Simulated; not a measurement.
# Ba2PrF6Li, PBE: a self-consistent calculation at fixed positions

Program: an electronic-structure code (development build), plane waves with its own PAW datasets. The cell is a known structure type with other elements put in, at an estimated volume. It was generated, and needn't be a real material.

## Input

Lengths are in Å, energies in eV and positions fractional. Keys for the starting density, mixing and convergence are left out.

```yaml
crystal:
  lattice:
    - [0.0, 4.21832759, 4.21832759]
    - [4.21832759, 0.0, 4.21832759]
    - [4.21832759, 4.21832759, 0.0]
  atoms:
    - { symbol: Ba, position: [0.25, 0.25, 0.25] }
    - { symbol: Ba, position: [0.75, 0.75, 0.75] }
    - { symbol: Pr, position: [0.0, 0.0, 0.0] }
    - { symbol: F, position: [0.7658, 0.2342, 0.2342] }
    - { symbol: F, position: [0.2342, 0.7658, 0.2342] }
    - { symbol: F, position: [0.2342, 0.7658, 0.7658] }
    - { symbol: F, position: [0.7658, 0.2342, 0.7658] }
    - { symbol: F, position: [0.2342, 0.2342, 0.7658] }
    - { symbol: F, position: [0.7658, 0.7658, 0.2342] }
    - { symbol: Li, position: [0.5, 0.5, 0.5] }
kpoints:
  mp_grid: { grid: [4, 4, 4], shift: [0.0, 0.0, 0.0] }
magnetization:
  spin_polarized: true
scf:
  occupations: { method: fermi_dirac, width: 0.0538 }
hamiltonian:
  pseudopotentials: { kind: paw }
  xc: pbe
basis:
  ecutwfc: 420
```

## Result

- Free energy: -23895.6116 eV per cell, -2389.5612 eV per atom (its zero depends on the PAW datasets)
- Energy extrapolated to zero smearing: -23895.5771 eV per cell
- Valence electrons: 78
- k-points at the start of the run: 36 (the crystal's symmetry wasn't imposed)
- Spin: collinear
- Total spin moment of the cell: about 2.4 μB

Electrons near each atom are the smooth valence density's integral over a sphere (radii in Å: Ba 1.40, Pr 1.40, F 0.96, Li 1.40). The spheres may overlap, only waves up to 11 Å⁻¹ are summed, and the values aren't ionic charges. The spin moments are the program's own, from other spheres that don't overlap.

| Atom | Electrons | Spin moment, μB |
|---|---|---|
| Ba 1 | 7.46 | 0.05 |
| Ba 2 | 7.46 | 0.05 |
| Pr 3 | 11.94 | 1.74 |
| F 4 | 6.80 | 0.00 |
| F 5 | 6.80 | 0.00 |
| F 6 | 6.80 | 0.00 |
| F 7 | 6.80 | 0.00 |
| F 8 | 6.80 | 0.00 |
| F 9 | 6.80 | 0.00 |
| Li 10 | 2.67 | 0.00 |

Long-wave Fourier components of the smooth valence density, as its integral over the cell times exp(-iG·r), in electrons:

| h k l | d, Å | Re | Im |
|---|---|---|---|
| 0 0 1 | 4.871 | 10.7 | 0.00 |
| 0 1 0 | 4.871 | 10.7 | 0.00 |
| 1 0 0 | 4.871 | 10.7 | 0.00 |
| 1 1 1 | 4.871 | 10.7 | 0.00 |
| 0 1 1 | 4.218 | 12.0 | 0.00 |
| 1 0 1 | 4.218 | 12.0 | 0.00 |
| 1 1 0 | 4.218 | 12.0 | 0.00 |
| 0 1 -1 | 2.983 | 3.83 | 0.00 |
| 1 0 -1 | 2.983 | 3.81 | 0.00 |
| 1 1 2 | 2.983 | 3.81 | 0.00 |
| 1 2 1 | 2.983 | 3.81 | 0.00 |
| 1 -1 0 | 2.983 | 3.81 | 0.00 |
| 2 1 1 | 2.983 | 3.81 | 0.00 |
| 1 1 -1 | 2.544 | 1.87 | 0.00 |

This state isn't known to be the ground state. An open f shell has many self-consistent states, and a run often ends in a higher one.
